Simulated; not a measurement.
# RhNb, HSE06: a self-consistent calculation at fixed positions

Program: an electronic-structure code (development build), plane waves with its own PAW datasets. The cell is a known structure type with other elements put in, at an estimated volume. It was generated, and needn't be a real material.

## Input

Lengths are in Å, energies in eV and positions fractional. Keys for the starting density, mixing and convergence are left out.

```yaml
crystal:
  lattice:
    - [2.867299, 0.0, 0.0]
    - [0.0, 2.867299, 0.0]
    - [0.0, 0.0, 3.749706]
  atoms:
    - { symbol: Rh, position: [0.0, 0.0, 0.0] }
    - { symbol: Nb, position: [0.5, 0.5, 0.5] }
kpoints:
  mp_grid: { grid: [4, 4, 3], shift: [0, 0, 0] }
magnetization:
  spin_polarized: false
scf:
  occupations: { method: fermi_dirac }
hamiltonian:
  pseudopotentials: { kind: paw }
  xc: hse06
basis:
  ecutwfc: 420
```

## Result

The hybrid ran on the mesh above. Its free energy and density were then corrected to a 6×6×5 mesh, by adding the change that a PBE run showed between the two meshes.

- Free energy: -10960.0963 eV per cell, -5480.0481 eV per atom (its zero depends on the PAW datasets)
- Valence electrons: 30
- k-points at the start of the run: 12
- Spin: not polarised

Electrons near each atom are the smooth valence density's integral over a sphere (radii in Å: Rh 1.40, Nb 1.40). The spheres may overlap, only waves up to 11 Å⁻¹ are summed, and the values aren't ionic charges.

| Atom | Electrons |
|---|---|
| Rh 1 | 16.56 |
| Nb 2 | 11.45 |

Long-wave Fourier components of the smooth valence density, as its integral over the cell times exp(-iG·r), in electrons:

| h k l | d, Å | Re | Im |
|---|---|---|---|
| 0 0 1 | 3.750 | 4.20 | 0.00 |
| 0 1 0 | 2.867 | 3.94 | 0.00 |
| 1 0 0 | 2.867 | 3.94 | 0.00 |
| 0 1 1 | 2.278 | 12.6 | 0.00 |
| 0 1 -1 | 2.278 | 12.6 | 0.00 |
| 1 0 1 | 2.278 | 12.6 | 0.00 |
| 1 0 -1 | 2.278 | 12.6 | 0.00 |
| 1 1 0 | 2.027 | 10.5 | 0.00 |
| 1 -1 0 | 2.027 | 10.5 | 0.00 |
| 0 0 2 | 1.875 | 9.20 | 0.00 |
| 1 1 1 | 1.784 | 2.57 | 0.00 |
| 1 1 -1 | 1.784 | 2.57 | 0.00 |
| 1 -1 1 | 1.784 | 2.57 | 0.00 |
| 1 -1 -1 | 1.784 | 2.57 | 0.00 |

This state isn't known to be the ground state.
